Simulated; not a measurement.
# Tl2AuP2Se6, PBE: a self-consistent calculation at fixed positions

Program: an electronic-structure code (development build), plane waves with its own PAW datasets. The cell is a crystal's, with a point defect. It was generated, and needn't be a real material.

## Input

Lengths are in Å, energies in eV and positions fractional. Keys for the starting density, mixing and convergence are left out.

```yaml
crystal:
  lattice:
    - [5.913037, 3.628395, 0.001395]
    - [6.021961, -3.814405, -0.158859]
    - [-1.741375, -3.852816, -7.145262]
  atoms:
    - { symbol: Tl, position: [0.048882, 0.285302, 0.774909] }
    - { symbol: Tl, position: [0.948224, 0.716981, 0.227234] }
    - { symbol: Au, position: [0.76878, 0.22603, 0.005205] }
    - { symbol: P, position: [0.372683, 0.025577, 0.33789] }
    - { symbol: P, position: [0.602425, 0.981899, 0.640592] }
    - { symbol: Se, position: [0.409299, 0.248683, 0.173029] }
    - { symbol: Se, position: [0.576204, 0.759177, 0.818988] }
    - { symbol: Se, position: [0.000557, 0.814976, 0.682001] }
    - { symbol: Se, position: [0.525197, 0.683922, 0.327678] }
    - { symbol: Se, position: [0.00314, 0.179231, 0.330004] }
    - { symbol: Se, position: [0.479525, 0.318617, 0.676025] }
kpoints:
  mp_grid: { grid: [4, 3, 3], shift: [0.5, 0.0, 0.0] }
magnetization:
  spin_polarized: false
scf:
  occupations: { method: fermi_dirac, width: 0.0643 }
  lower_state_search: "off"
hamiltonian:
  pseudopotentials: { kind: paw }
  xc: pbe
total_charge: 1
basis:
  ecutwfc: 420
```

## Result

- Free energy: -70371.1134 eV per cell, -6397.3739 eV per atom (its zero depends on the PAW datasets)
- Energy extrapolated to zero smearing: -70371.0424 eV per cell
- Valence electrons: 150
- k-points at the start of the run: 18
- Spin: not polarised

Electrons near each atom are the smooth valence density's integral over a sphere (radii in Å: Tl 1.40, Au 1.40, P 1.39, Se 1.40). The spheres may overlap, only waves up to 11 Å⁻¹ are summed, and the values aren't ionic charges.

| Atom | Electrons |
|---|---|
| Tl 1 | 11.10 |
| Tl 2 | 11.10 |
| Au 3 | 17.86 |
| P 4 | 4.98 |
| P 5 | 4.88 |
| Se 6 | 14.96 |
| Se 7 | 14.92 |
| Se 8 | 14.77 |
| Se 9 | 14.88 |
| Se 10 | 15.05 |
| Se 11 | 15.04 |

Long-wave Fourier components of the smooth valence density, as its integral over the cell times exp(-iG·r), in electrons:

| h k l | d, Å | Re | Im |
|---|---|---|---|
| 0 0 1 | 7.083 | 2.24 | 0.08 |
| 0 1 0 | 6.024 | 6.41 | -16.2 |
| 1 0 -1 | 6.003 | 3.82 | 16.1 |
| 1 1 0 | 5.800 | 3.89 | -0.23 |
| 0 1 1 | 5.625 | -8.18 | -16.8 |
| 1 0 0 | 5.337 | -7.49 | 14.7 |
| 1 1 -1 | 5.114 | 13.3 | 1.45 |
| 1 0 -2 | 4.074 | 6.54 | 13.2 |
| 1 1 1 | 4.046 | -8.41 | 2.22 |
| 0 1 -1 | 3.973 | 5.67 | -14.1 |
| 1 -1 -1 | 3.717 | -16.3 | 4.54 |
| 0 1 2 | 3.639 | -11.9 | -14.4 |
| 1 2 0 | 3.547 | 8.89 | -14.1 |
| 0 0 2 | 3.542 | -45.9 | -0.20 |

This state isn't known to be the ground state.
